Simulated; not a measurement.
# SiTiPt, LDA: a self-consistent calculation at fixed positions

Program: an electronic-structure code (development build), plane waves with its own PAW datasets. The cell is a known structure type with other elements put in, at an estimated volume. It was generated, and needn't be a real material.

## Input

Lengths are in Å, energies in eV and positions fractional. Keys for the starting density, mixing and convergence are left out.

```yaml
crystal:
  lattice:
    - [0.0, 2.9007, 2.9007]
    - [2.9007, 0.0, 2.9007]
    - [2.9007, 2.9007, 0.0]
  atoms:
    - { symbol: Si, position: [0.5, 0.5, 0.5] }
    - { symbol: Ti, position: [0.0, 0.0, 0.0] }
    - { symbol: Pt, position: [0.25, 0.25, 0.25] }
kpoints:
  mp_grid: { grid: [5, 5, 5], shift: [0.0, 0.0, 0.0] }
magnetization:
  spin_polarized: false
scf:
  occupations: { method: fermi_dirac }
  lower_state_search: "off"
hamiltonian:
  pseudopotentials: { kind: paw }
  xc: lda
basis:
  ecutwfc: 420
```

## Result

- Free energy: -15306.9467 eV per cell, -5102.3156 eV per atom (its zero depends on the PAW datasets)
- Energy extrapolated to zero smearing: -15306.9462 eV per cell
- Valence electrons: 34
- k-points at the start of the run: 10
- Spin: not polarised

Electrons near each atom are the smooth valence density's integral over a sphere (radii in Å: Si 1.40, Ti 1.40, Pt 1.40). The spheres may overlap, only waves up to 11 Å⁻¹ are summed, and the values aren't ionic charges.

| Atom | Electrons |
|---|---|
| Si 1 | 3.63 |
| Ti 2 | 11.24 |
| Pt 3 | 17.51 |

Long-wave Fourier components of the smooth valence density, as the integral over the cell of the density times exp(-iG·r), in electrons:

| h k l | d, Å | Re | Im |
|---|---|---|---|
| 0 0 1 | 3.349 | 6.50 | -11.9 |
| 0 1 0 | 3.349 | 6.50 | -11.9 |
| 1 0 0 | 3.349 | 6.50 | -11.9 |
| 1 1 1 | 3.349 | 6.50 | 11.9 |
| 0 1 1 | 2.901 | -2.44 | 0.00 |
| 1 0 1 | 2.901 | -2.44 | 0.00 |
| 1 1 0 | 2.901 | -2.44 | 0.00 |
| 0 1 -1 | 2.051 | 11.6 | 0.00 |
| 1 0 -1 | 2.051 | 11.6 | 0.00 |
| 1 1 2 | 2.051 | 11.6 | 0.00 |
| 1 2 1 | 2.051 | 11.6 | 0.00 |
| 1 -1 0 | 2.051 | 11.6 | 0.00 |
| 2 1 1 | 2.051 | 11.6 | 0.00 |
| 0 1 2 | 1.749 | 4.10 | 4.74 |

This state isn't known to be the ground state.
